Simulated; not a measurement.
# Fe2P2, PBE +U: a self-consistent calculation at fixed positions

Program: an electronic-structure code (development build), plane waves with its own PAW datasets. The cell is a known structure type with other elements put in, at an estimated volume. It was generated, and needn't be a real material.

## Input

Lengths are in Å, energies in eV and positions fractional. Keys for the starting density, mixing and convergence are left out.

```yaml
crystal:
  lattice:
    - [2.50862742, 2.50862742, 0.0]
    - [-2.50862742, 2.50862742, 0.0]
    - [0.0, 0.0, 5.01725484]
  atoms:
    - { symbol: Fe, position: [0.0, 0.0, 0.0], spin: 4.0 }
    - { symbol: Fe, position: [0.5, 0.5, 0.5], spin: 4.0 }
    - { symbol: P, position: [0.0, 0.0, 0.5] }
    - { symbol: P, position: [0.5, 0.5, 0.0] }
kpoints:
  mp_grid: { grid: [5, 5, 4], shift: [0.5, 0.5, 0.0] }
magnetization:
  spin_polarized: true
scf:
  occupations: { method: gaussian, width: 0.0344 }
hamiltonian:
  pseudopotentials: { kind: paw }
  xc: pbe
  hubbard:
    sites: [{ species: Fe, l: d, u_eff: 5.87 }]
    projectors: all-electron-ortho-atomic
basis:
  ecutwfc: 420
```

## Result

- Free energy: -10466.6470 eV per cell, -2616.6617 eV per atom (its zero depends on the PAW datasets)
- Energy extrapolated to zero smearing: -10466.6466 eV per cell
- Valence electrons: 42
- k-points at the start of the run: 51 (the crystal's symmetry wasn't imposed)
- Spin: collinear
- Total spin moment of the cell: about 6.2 μB

Electrons near each atom are the smooth valence density's integral over a sphere (radii in Å: Fe 1.40, P 1.39). The spheres may overlap, only waves up to 11 Å⁻¹ are summed, and the values aren't ionic charges. The spin moments are the program's own, from other spheres that don't overlap.

| Atom | Electrons | Spin moment, μB |
|---|---|---|
| Fe 1 | 15.37 | 3.33 |
| Fe 2 | 15.37 | 3.33 |
| P 3 | 4.61 | -0.26 |
| P 4 | 4.61 | -0.26 |

Long-wave Fourier components of the smooth valence density, as its integral over the cell times exp(-iG·r), in electrons:

| h k l | d, Å | Re | Im |
|---|---|---|---|
| 0 1 1 | 2.897 | 18.8 | 0.00 |
| 0 1 -1 | 2.897 | 18.8 | 0.00 |
| 1 0 1 | 2.897 | 19.0 | 0.00 |
| 1 0 -1 | 2.897 | 19.0 | 0.00 |
| 0 0 2 | 2.509 | 22.2 | 0.00 |
| 1 1 0 | 2.509 | 22.4 | 0.00 |
| 1 -1 0 | 2.509 | 22.4 | 0.00 |
| 0 2 0 | 1.774 | 14.6 | 0.00 |
| 1 1 2 | 1.774 | 14.9 | 0.00 |
| 1 1 -2 | 1.774 | 14.9 | 0.00 |
| 1 -1 2 | 1.774 | 14.9 | 0.00 |
| 1 -1 -2 | 1.774 | 14.9 | 0.00 |
| 2 0 0 | 1.774 | 15.3 | 0.00 |
| 0 1 3 | 1.513 | 12.4 | 0.00 |

A later search on this cell and these settings reached a state 2.7 meV per atom lower, so the state above isn't the ground state.
